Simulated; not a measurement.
# Pd2ErAl2, r2SCAN: a self-consistent calculation at fixed positions

Program: an electronic-structure code (development build), plane waves with its own PAW datasets. The cell is a known structure type with other elements put in, at an estimated volume. It was generated, and needn't be a real material.

## Input

Lengths are in Å, energies in eV and positions fractional. Keys for the starting density, mixing and convergence are left out.

```yaml
crystal:
  lattice:
    - [0.0, 4.03446773, 0.0]
    - [4.03446773, 0.0, 0.0]
    - [2.01723387, 2.01723387, -4.83394632]
  atoms:
    - { symbol: Pd, position: [0.75, 0.25, 0.5], spin: 1.0 }
    - { symbol: Pd, position: [0.25, 0.75, 0.5], spin: 1.0 }
    - { symbol: Er, position: [0.0, 0.0, 0.0], spin: 3.0 }
    - { symbol: Al, position: [0.39, 0.39, 0.22] }
    - { symbol: Al, position: [0.61, 0.61, 0.78] }
kpoints:
  mp_grid: { grid: [5, 5, 4], shift: [0.0, 0.0, 0.0] }
magnetization:
  spin_polarized: true
scf:
  occupations: { method: fermi_dirac }
hamiltonian:
  pseudopotentials: { kind: paw }
  xc: r2scan
basis:
  ecutwfc: 500
```

## Result

- Free energy: -27154.7711 eV per cell, -5430.9542 eV per atom (its zero depends on the PAW datasets)
- Energy extrapolated to zero smearing: -27154.7135 eV per cell
- Valence electrons: 64
- k-points at the start of the run: 51 (the crystal's symmetry wasn't imposed)
- Spin: collinear
- Total spin moment of the cell: about 3.1 μB

Electrons near each atom are the smooth valence density's integral over a sphere (radii in Å: Pd 1.40, Er 1.40, Al 1.40). The spheres may overlap, only waves up to 11 Å⁻¹ are summed, and the values aren't ionic charges. The spin moments are the program's own, from other spheres that don't overlap.

| Atom | Electrons | Spin moment, μB |
|---|---|---|
| Pd 1 | 17.69 | 0.01 |
| Pd 2 | 17.69 | 0.01 |
| Er 3 | 19.88 | 2.97 |
| Al 4 | 2.90 | 0.00 |
| Al 5 | 2.90 | 0.00 |

Long-wave Fourier components of the smooth valence density, as its integral over the cell times exp(-iG·r), in electrons:

| h k l | d, Å | Re | Im |
|---|---|---|---|
| 0 0 1 | 4.834 | -11.3 | 0.00 |
| 0 1 1 | 3.723 | 14.6 | 0.00 |
| 1 0 1 | 3.723 | 14.6 | 0.00 |
| 0 1 0 | 3.723 | 14.6 | 0.00 |
| 1 0 0 | 3.723 | 14.6 | 0.00 |
| 1 1 1 | 2.853 | -7.69 | 0.00 |
| 1 -1 0 | 2.853 | -7.69 | 0.00 |
| 0 1 2 | 2.518 | 12.7 | 0.00 |
| 1 0 2 | 2.518 | 12.7 | 0.00 |
| 0 1 -1 | 2.518 | 12.7 | 0.00 |
| 1 0 -1 | 2.518 | 12.7 | 0.00 |
| 1 1 2 | 2.457 | 31.7 | 0.00 |
| 1 -1 1 | 2.457 | 31.7 | 0.00 |
| 1 -1 -1 | 2.457 | 31.7 | 0.00 |

This state isn't known to be the ground state. An open f shell has many self-consistent states, and a run often ends in a higher one.
